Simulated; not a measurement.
# Ir2Si2Gd, revPBE: a self-consistent calculation at fixed positions

Program: an electronic-structure code (development build), plane waves with its own PAW datasets. The cell is disordered. It was generated, and needn't be a real material.

## Input

Lengths are in Å, energies in eV and positions fractional. Keys for the starting density, mixing and convergence are left out.

```yaml
crystal:
  lattice:
    - [4.254094, -0.364813, -0.023854]
    - [0.299123, 3.989801, -0.113085]
    - [0.666534, -0.478607, 5.565838]
  atoms:
    - { symbol: Ir, position: [0.379011, 0.788934, 0.777296] }
    - { symbol: Ir, position: [0.327898, 0.333371, 0.123036] }
    - { symbol: Si, position: [0.659997, 0.377094, 0.484667] }
    - { symbol: Si, position: [0.11172, 0.260469, 0.639147] }
    - { symbol: Gd, position: [0.823975, 0.83543, 0.148597] }
kpoints:
  mp_grid: { grid: [4, 5, 3], shift: [0.5, 0.5, 0.0] }
magnetization:
  spin_polarized: false
scf:
  occupations: { method: fermi_dirac }
  lower_state_search: "off"
hamiltonian:
  pseudopotentials: { kind: paw }
  xc: revpbe
basis:
  ecutwfc: 420
```

## Result

- Free energy: -34499.6673 eV per cell, -6899.9335 eV per atom (its zero depends on the PAW datasets)
- Energy extrapolated to zero smearing: -34499.2651 eV per cell
- Valence electrons: 60
- k-points at the start of the run: 30
- Spin: not polarised

Electrons near each atom are the smooth valence density's integral over a sphere (radii in Å: Ir 1.40, Si 1.40, Gd 1.40). The spheres may overlap, only waves up to 11 Å⁻¹ are summed, and the values aren't ionic charges.

| Atom | Electrons |
|---|---|
| Ir 1 | 16.05 |
| Ir 2 | 15.92 |
| Si 3 | 3.67 |
| Si 4 | 3.50 |
| Gd 5 | 16.02 |

Long-wave Fourier components of the smooth valence density, as its integral over the cell times exp(-iG·r), in electrons:

| h k l | d, Å | Re | Im |
|---|---|---|---|
| 0 0 1 | 5.556 | 17.2 | -6.06 |
| 1 0 0 | 4.239 | -8.98 | -7.89 |
| 0 1 0 | 3.981 | 1.86 | 9.15 |
| 1 0 1 | 3.583 | 8.29 | -10.7 |
| 0 1 -1 | 3.407 | 9.55 | 1.01 |
| 1 0 -1 | 3.191 | -11.2 | 4.64 |
| 0 1 1 | 3.088 | -6.92 | 3.94 |
| 1 1 0 | 2.905 | -5.49 | 7.50 |
| 1 -1 0 | 2.899 | 12.0 | 6.00 |
| 0 0 2 | 2.778 | -10.7 | -16.3 |
| 1 -1 1 | 2.753 | 6.31 | -19.5 |
| 1 1 1 | 2.581 | 12.9 | 19.7 |
| 1 1 -1 | 2.567 | -24.2 | -1.94 |
| 1 0 2 | 2.462 | 5.71 | 0.77 |

This state isn't known to be the ground state.
